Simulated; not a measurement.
# Cs2MnF6, PBE: a self-consistent calculation at fixed positions

Program: an electronic-structure code (development build), plane waves with its own PAW datasets. The cell is a known structure type with other elements put in, at an estimated volume. It was generated, and needn't be a real material.

## Input

Lengths are in Å, energies in eV and positions fractional. Keys for the starting density, mixing and convergence are left out.

```yaml
crystal:
  lattice:
    - [0.0, 4.270166, 4.270166]
    - [4.270166, 0.0, 4.270166]
    - [4.270166, 4.270166, 0.0]
  atoms:
    - { symbol: Cs, position: [0.25, 0.25, 0.25] }
    - { symbol: Cs, position: [0.75, 0.75, 0.75] }
    - { symbol: Mn, position: [0.0, 0.0, 0.0] }
    - { symbol: F, position: [0.795, 0.205, 0.205] }
    - { symbol: F, position: [0.205, 0.795, 0.205] }
    - { symbol: F, position: [0.205, 0.795, 0.795] }
    - { symbol: F, position: [0.795, 0.205, 0.795] }
    - { symbol: F, position: [0.205, 0.205, 0.795] }
    - { symbol: F, position: [0.795, 0.795, 0.205] }
kpoints:
  mp_grid: { grid: [4, 4, 4], shift: [0.0, 0.0, 0.0] }
magnetization:
  spin_polarized: false
scf:
  occupations: { method: fermi_dirac }
  lower_state_search: "off"
hamiltonian:
  pseudopotentials: { kind: paw }
  xc: pbe
basis:
  ecutwfc: 420
```

## Result

- Free energy: -20095.9674 eV per cell, -2232.8853 eV per atom (its zero depends on the PAW datasets)
- Energy extrapolated to zero smearing: -20095.7639 eV per cell
- Valence electrons: 75
- k-points at the start of the run: 8
- Spin: not polarised

Electrons near each atom are the smooth valence density's integral over a sphere (radii in Å: Cs 1.40, Mn 1.40, F 0.96). The spheres may overlap, only waves up to 11 Å⁻¹ are summed, and the values aren't ionic charges.

| Atom | Electrons |
|---|---|
| Cs 1 | 6.73 |
| Cs 2 | 6.73 |
| Mn 3 | 17.79 |
| F 4 | 6.75 |
| F 5 | 6.75 |
| F 6 | 6.75 |
| F 7 | 6.75 |
| F 8 | 6.75 |
| F 9 | 6.75 |

Long-wave Fourier components of the smooth valence density, as its integral over the cell times exp(-iG·r), in electrons:

| h k l | d, Å | Re | Im |
|---|---|---|---|
| 0 0 1 | 4.931 | 23.3 | 0.00 |
| 0 1 0 | 4.931 | 23.3 | 0.00 |
| 1 0 0 | 4.931 | 23.3 | 0.00 |
| 1 1 1 | 4.931 | 23.3 | 0.00 |
| 0 1 1 | 4.270 | 16.3 | 0.00 |
| 1 0 1 | 4.270 | 16.3 | 0.00 |
| 1 1 0 | 4.270 | 16.3 | 0.00 |
| 0 1 -1 | 3.019 | 8.70 | 0.00 |
| 1 0 -1 | 3.019 | 8.70 | 0.00 |
| 1 1 2 | 3.019 | 8.70 | 0.00 |
| 1 2 1 | 3.019 | 8.70 | 0.00 |
| 1 -1 0 | 3.019 | 8.70 | 0.00 |
| 2 1 1 | 3.019 | 8.70 | 0.00 |
| 0 1 2 | 2.575 | 7.28 | 0.00 |

This state isn't known to be the ground state.
